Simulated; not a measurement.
# Rb4Al2As4, r2SCAN: a self-consistent calculation at fixed positions

Program: an electronic-structure code (development build), plane waves with its own PAW datasets. The cell is a known structure type with other elements put in, at an estimated volume. It was generated, and needn't be a real material.

## Input

Lengths are in Å, energies in eV and positions fractional. Keys for the starting density, mixing and convergence are left out.

```yaml
crystal:
  lattice:
    - [0.0, 0.0, 6.79678]
    - [6.840839, -3.649035, 3.39839]
    - [6.840839, 3.649035, -3.39839]
  atoms:
    - { symbol: Rb, position: [0.3417, 0.0125, 0.6959] }
    - { symbol: Rb, position: [0.6583, 0.9875, 0.3041] }
    - { symbol: Rb, position: [0.1583, 0.6959, 0.0125] }
    - { symbol: Rb, position: [0.8417, 0.3041, 0.9875] }
    - { symbol: Al, position: [0.25, 0.5, 0.5] }
    - { symbol: Al, position: [0.75, 0.5, 0.5] }
    - { symbol: As, position: [0.3189, 0.7838, 0.4216] }
    - { symbol: As, position: [0.6811, 0.2162, 0.5784] }
    - { symbol: As, position: [0.1811, 0.4216, 0.7838] }
    - { symbol: As, position: [0.8189, 0.5784, 0.2162] }
kpoints:
  mp_grid: { grid: [4, 3, 3], shift: [0.5, 0.0, 0.0] }
magnetization:
  spin_polarized: false
scf:
  occupations: { method: fermi_dirac }
  lower_state_search: "off"
hamiltonian:
  pseudopotentials: { kind: paw }
  xc: r2scan
basis:
  ecutwfc: 500
```

## Result

- Free energy: -33656.6948 eV per cell, -3365.6695 eV per atom (its zero depends on the PAW datasets)
- Energy extrapolated to zero smearing: -33656.5557 eV per cell
- Valence electrons: 102
- k-points at the start of the run: 12
- Spin: not polarised

Electrons near each atom are the smooth valence density's integral over a sphere (radii in Å: Rb 1.40, Al 1.40, As 1.40). The spheres may overlap, only waves up to 11 Å⁻¹ are summed, and the values aren't ionic charges.

| Atom | Electrons |
|---|---|
| Rb 1 | 7.47 |
| Rb 2 | 7.47 |
| Rb 3 | 7.47 |
| Rb 4 | 7.47 |
| Al 5 | 2.02 |
| Al 6 | 2.02 |
| As 7 | 14.03 |
| As 8 | 14.03 |
| As 9 | 14.03 |
| As 10 | 14.03 |

Long-wave Fourier components of the smooth valence density, as its integral over the cell times exp(-iG·r), in electrons:

| h k l | d, Å | Re | Im |
|---|---|---|---|
| 0 1 1 | 6.841 | 12.0 | 0.00 |
| 0 0 1 | 6.439 | -12.9 | 0.00 |
| 0 1 0 | 6.439 | -12.9 | 0.00 |
| 1 1 1 | 4.023 | -23.5 | 0.00 |
| 1 0 -2 | 4.023 | -23.5 | 0.00 |
| 1 2 0 | 4.023 | 23.5 | 0.00 |
| 1 -1 -1 | 4.023 | 23.5 | 0.00 |
| 0 1 2 | 3.868 | -5.83 | 0.00 |
| 0 2 1 | 3.868 | -5.83 | 0.00 |
| 0 1 -1 | 3.649 | -36.2 | 0.00 |
| 0 2 2 | 3.420 | -52.4 | 0.00 |
| 2 1 -1 | 3.398 | 61.6 | 0.00 |
| 0 0 2 | 3.220 | -4.55 | 0.00 |
| 0 2 0 | 3.220 | -4.55 | 0.00 |

This state isn't known to be the ground state.
